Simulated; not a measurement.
# La3Os2O10, a composed functional: a self-consistent calculation at fixed positions

Program: an electronic-structure code (development build), plane waves with its own PAW datasets. The cell is strained, with displaced atoms. It was generated, and needn't be a real material.

## Input

Lengths are in Å, energies in eV and positions fractional. Keys for the starting density, mixing and convergence are left out.

```yaml
crystal:
  lattice:
    - [4.023709, 4.040444, 0.006144]
    - [4.0355, -4.052159, -0.001057]
    - [3.080124, -0.010157, -6.380758]
  atoms:
    - { symbol: La, position: [0.509589, 0.493156, 0.994342] }
    - { symbol: La, position: [0.231912, 0.749077, 0.506283] }
    - { symbol: La, position: [0.755756, 0.246529, 0.498065] }
    - { symbol: Os, position: [0.13354, 0.135377, 0.8201] }
    - { symbol: Os, position: [0.864209, 0.857826, 0.182757] }
    - { symbol: O, position: [0.852865, 0.86344, 0.901253] }
    - { symbol: O, position: [0.140728, 0.131327, 0.102971] }
    - { symbol: O, position: [0.368849, 0.897345, 0.781564] }
    - { symbol: O, position: [0.092475, 0.619806, 0.211827] }
    - { symbol: O, position: [0.622747, 0.096414, 0.220031] }
    - { symbol: O, position: [0.906615, 0.382506, 0.783847] }
    - { symbol: O, position: [0.40207, 0.395512, 0.722901] }
    - { symbol: O, position: [0.597175, 0.596702, 0.278613] }
    - { symbol: O, position: [0.194532, 0.173065, 0.518018] }
    - { symbol: O, position: [0.81955, 0.812879, 0.478353] }
kpoints:
  mp_grid: { grid: [4, 4, 3], shift: [0.5, 0.5, 0.0] }
magnetization:
  spin_polarized: false
scf:
  occupations: { method: fermi_dirac }
  lower_state_search: "off"
hamiltonian:
  pseudopotentials: { kind: paw }
  xc: { exchange: r2scan, correlation: pbe }
basis:
  ecutwfc: 500
```

## Result

- Free energy: -47280.9809 eV per cell, -3152.0654 eV per atom (its zero depends on the PAW datasets)
- Energy extrapolated to zero smearing: -47280.8804 eV per cell
- Valence electrons: 125
- k-points at the start of the run: 24
- Spin: not polarised

Electrons near each atom are the smooth valence density's integral over a sphere (radii in Å: La 1.40, Os 1.40, O 0.95). The spheres may overlap, only waves up to 11 Å⁻¹ are summed, and the values aren't ionic charges.

| Atom | Electrons |
|---|---|
| La 1 | 8.06 |
| La 2 | 8.09 |
| La 3 | 8.06 |
| Os 4 | 15.52 |
| Os 5 | 15.59 |
| O 6 | 5.72 |
| O 7 | 5.71 |
| O 8 | 5.70 |
| O 9 | 5.72 |
| O 10 | 5.70 |
| O 11 | 5.73 |
| O 12 | 5.81 |
| O 13 | 5.80 |
| O 14 | 5.71 |
| O 15 | 5.74 |

Long-wave Fourier components of the smooth valence density, as its integral over the cell times exp(-iG·r), in electrons:

| h k l | d, Å | Re | Im |
|---|---|---|---|
| 0 0 1 | 6.383 | 3.64 | 0.20 |
| 0 1 0 | 5.409 | 13.2 | 0.38 |
| 1 0 0 | 5.399 | 14.2 | 0.34 |
| 0 1 1 | 5.005 | 22.9 | -0.34 |
| 1 0 1 | 4.989 | 23.7 | 0.30 |
| 1 -1 0 | 4.046 | 27.0 | -2.52 |
| 1 1 1 | 3.985 | 22.0 | 0.19 |
| 1 1 0 | 3.630 | 3.63 | 0.33 |
| 1 0 -1 | 3.592 | -15.1 | 0.54 |
| 0 1 -1 | 3.591 | -14.6 | 0.04 |
| 1 -1 -1 | 3.420 | 15.6 | 0.76 |
| 1 -1 1 | 3.415 | 14.7 | 0.23 |
| 0 1 2 | 3.249 | 1.39 | -0.14 |
| 1 0 2 | 3.242 | -0.78 | -0.26 |

This state isn't known to be the ground state.
